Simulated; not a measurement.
# I6ClCs2, PBE: a self-consistent calculation at fixed positions

Program: an electronic-structure code (development build), plane waves with its own PAW datasets. The cell is a known structure type with other elements put in, at an estimated volume. It was generated, and needn't be a real material.

## Input

Lengths are in Å, energies in eV and positions fractional. Keys for the starting density, mixing and convergence are left out.

```yaml
crystal:
  lattice:
    - [0.0, 5.867817, 5.867817]
    - [5.867817, 0.0, 5.867817]
    - [5.867817, 5.867817, 0.0]
  atoms:
    - { symbol: I, position: [0.7563, 0.2437, 0.2437] }
    - { symbol: I, position: [0.2437, 0.7563, 0.2437] }
    - { symbol: I, position: [0.2437, 0.7563, 0.7563] }
    - { symbol: I, position: [0.7563, 0.2437, 0.7563] }
    - { symbol: I, position: [0.2437, 0.2437, 0.7563] }
    - { symbol: I, position: [0.7563, 0.7563, 0.2437] }
    - { symbol: Cl, position: [0.0, 0.0, 0.0] }
    - { symbol: Cs, position: [0.25, 0.25, 0.25] }
    - { symbol: Cs, position: [0.75, 0.75, 0.75] }
kpoints:
  mp_grid: { grid: [3, 3, 3], shift: [0.0, 0.0, 0.0] }
magnetization:
  spin_polarized: false
scf:
  occupations: { method: fermi_dirac }
  lower_state_search: "off"
hamiltonian:
  pseudopotentials: { kind: paw }
  xc: pbe
basis:
  ecutwfc: 420
```

## Result

- Free energy: -57502.7139 eV per cell, -6389.1904 eV per atom (its zero depends on the PAW datasets)
- Energy extrapolated to zero smearing: -57502.6348 eV per cell
- Valence electrons: 127
- k-points at the start of the run: 4
- Spin: not polarised

Electrons near each atom are the smooth valence density's integral over a sphere (radii in Å: I 1.40, Cl 1.28, Cs 1.40). The spheres may overlap, only waves up to 11 Å⁻¹ are summed, and the values aren't ionic charges.

| Atom | Electrons |
|---|---|
| I 1 | 14.99 |
| I 2 | 14.99 |
| I 3 | 14.99 |
| I 4 | 14.99 |
| I 5 | 14.99 |
| I 6 | 14.99 |
| Cl 7 | 6.02 |
| Cs 8 | 6.67 |
| Cs 9 | 6.67 |

Long-wave Fourier components of the smooth valence density, as its integral over the cell times exp(-iG·r), in electrons:

| h k l | d, Å | Re | Im |
|---|---|---|---|
| 0 0 1 | 6.776 | 9.59 | 0.00 |
| 0 1 0 | 6.776 | 9.59 | 0.00 |
| 1 0 0 | 6.776 | 9.59 | 0.00 |
| 1 1 1 | 6.776 | 9.59 | 0.00 |
| 0 1 1 | 5.868 | 22.0 | 0.00 |
| 1 0 1 | 5.868 | 22.0 | 0.00 |
| 1 1 0 | 5.868 | 22.0 | 0.00 |
| 0 1 -1 | 4.149 | -10.9 | 0.00 |
| 1 0 -1 | 4.149 | -10.9 | 0.00 |
| 1 1 2 | 4.149 | -10.9 | 0.00 |
| 1 2 1 | 4.149 | -10.9 | 0.00 |
| 1 -1 0 | 4.149 | -10.9 | 0.00 |
| 2 1 1 | 4.149 | -10.9 | 0.00 |
| 1 1 -1 | 3.538 | 3.19 | 0.00 |

This state isn't known to be the ground state.
